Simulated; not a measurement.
# Ag2Y2, a composed functional: a self-consistent calculation at fixed positions

Program: an electronic-structure code (development build), plane waves with its own PAW datasets. The cell is strained, with displaced atoms. It was generated, and needn't be a real material.

## Input

Lengths are in Å, energies in eV and positions fractional. Keys for the starting density, mixing and convergence are left out.

```yaml
crystal:
  lattice:
    - [3.595342, 0.027161, -3.556398]
    - [0.013752, 3.543238, -0.013409]
    - [3.510299, 0.000343, 3.471354]
  atoms:
    - { symbol: Ag, position: [0.988223, 0.031285, 0.027217] }
    - { symbol: Ag, position: [0.530359, 0.944415, 0.486516] }
    - { symbol: "Y", position: [0.055314, 0.450583, 0.502299] }
    - { symbol: "Y", position: [0.488554, 0.536627, 0.030943] }
kpoints:
  mp_grid: { grid: [4, 5, 4], shift: [0.0, 0.5, 0.5] }
magnetization:
  spin_polarized: false
scf:
  occupations: { method: fermi_dirac }
  lower_state_search: "off"
hamiltonian:
  pseudopotentials: { kind: paw }
  xc: { exchange: rpbe, correlation: lda }
basis:
  ecutwfc: 420
```

## Result

- Free energy: -23102.4110 eV per cell, -5775.6028 eV per atom (its zero depends on the PAW datasets)
- Energy extrapolated to zero smearing: -23102.3599 eV per cell
- Valence electrons: 60
- k-points at the start of the run: 40
- Spin: not polarised

Electrons near each atom are the smooth valence density's integral over a sphere (radii in Å: Ag 1.40, Y 1.40). The spheres may overlap, only waves up to 11 Å⁻¹ are summed, and the values aren't ionic charges.

| Atom | Electrons |
|---|---|
| Ag 1 | 18.26 |
| Ag 2 | 18.28 |
| Y 3 | 8.96 |
| Y 4 | 8.98 |

Long-wave Fourier components of the smooth valence density, as the integral over the cell of the density times exp(-iG·r), in electrons:

| h k l | d, Å | Re | Im |
|---|---|---|---|
| 1 0 0 | 5.057 | -0.22 | 0.94 |
| 0 0 1 | 4.937 | -0.33 | -5.58 |
| 1 0 1 | 3.552 | 16.1 | 0.13 |
| 0 1 0 | 3.543 | 15.1 | 1.59 |
| 1 0 -1 | 3.513 | 15.3 | -0.02 |
| 1 1 0 | 2.917 | 0.01 | -4.19 |
| 1 -1 0 | 2.887 | 2.12 | 14.1 |
| 0 1 1 | 2.878 | 0.55 | -6.09 |
| 0 1 -1 | 2.878 | 0.17 | -1.75 |
| 2 0 0 | 2.528 | 28.4 | -4.55 |
| 1 1 1 | 2.518 | 29.1 | -2.18 |
| 1 1 -1 | 2.504 | 29.9 | 1.38 |
| 1 -1 1 | 2.499 | 27.8 | -5.81 |
| 1 -1 -1 | 2.485 | 25.3 | -2.20 |

This state isn't known to be the ground state.
